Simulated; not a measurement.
# WCu2S4, PBE +U: a self-consistent calculation at fixed positions

Program: an electronic-structure code (development build), plane waves with its own PAW datasets. The cell is strained, with displaced atoms. It was generated, and needn't be a real material.

## Input

Lengths are in Å, energies in eV and positions fractional. Keys for the starting density, mixing and convergence are left out.

```yaml
crystal:
  lattice:
    - [-0.030396, 5.552291, -0.036025]
    - [5.474132, -0.030396, 0.008726]
    - [2.713799, 2.79426, -5.072638]
  atoms:
    - { symbol: W, position: [0.982747, 0.987063, 0.024451] }
    - { symbol: Cu, position: [0.019849, 0.557706, 0.948224] }
    - { symbol: Cu, position: [0.497951, 0.038708, 0.999637] }
    - { symbol: S, position: [0.365606, 0.344201, 0.761379] }
    - { symbol: S, position: [0.61705, 0.100245, 0.275097] }
    - { symbol: S, position: [0.895675, 0.88181, 0.749043] }
    - { symbol: S, position: [0.097534, 0.652554, 0.255831] }
kpoints:
  mp_grid: { grid: [4, 4, 4], shift: [0.0, 0.0, 0.0] }
magnetization:
  spin_polarized: true
  magnetic_field: 8.54
scf:
  occupations: { method: cold, width: 0.1797 }
hamiltonian:
  pseudopotentials: { kind: paw }
  xc: pbe
  hubbard:
    projectors: all-electron-ortho-atomic
    sites:
      - { species: Cu, l: d, u_eff: 2.3 }
      - { species: W, l: d, u_eff: 3.26 }
basis:
  ecutwfc: 420
```

## Result

- Free energy: -27241.2089 eV per cell, -3891.6013 eV per atom (its zero depends on the PAW datasets)
- Energy extrapolated to zero smearing: -27241.2089 eV per cell
- Valence electrons: 76
- k-points at the start of the run: 36
- Spin: collinear, with every site's spin moment under 0.01 μB

Electrons near each atom are the smooth valence density's integral over a sphere (radii in Å: W 1.40, Cu 1.40, S 1.32). The spheres may overlap, only waves up to 11 Å⁻¹ are summed, and the values aren't ionic charges.

| Atom | Electrons |
|---|---|
| W 1 | 12.89 |
| Cu 2 | 18.93 |
| Cu 3 | 18.89 |
| S 4 | 5.52 |
| S 5 | 5.40 |
| S 6 | 5.57 |
| S 7 | 5.54 |

Long-wave Fourier components of the smooth valence density, as its integral over the cell times exp(-iG·r), in electrons:

| h k l | d, Å | Re | Im |
|---|---|---|---|
| 0 0 1 | 5.059 | 43.3 | 3.91 |
| 1 0 1 | 4.894 | 11.4 | 2.24 |
| 1 0 0 | 4.840 | 11.2 | -1.36 |
| 0 1 0 | 4.821 | 12.9 | 3.12 |
| 0 1 1 | 4.808 | 11.0 | -4.34 |
| 1 -1 0 | 3.919 | -21.6 | -9.33 |
| 1 1 1 | 3.877 | -22.0 | 6.55 |
| 1 -1 1 | 3.116 | -18.6 | -1.95 |
| 1 1 2 | 3.087 | -22.1 | -10.8 |
| 1 -1 -1 | 3.081 | -20.9 | -11.8 |
| 1 1 0 | 3.067 | -20.7 | 22.3 |
| 1 0 2 | 2.899 | 4.07 | 5.04 |
| 0 1 -1 | 2.875 | 8.20 | 7.36 |
| 0 1 2 | 2.867 | 6.50 | -8.96 |

This state isn't known to be the ground state.
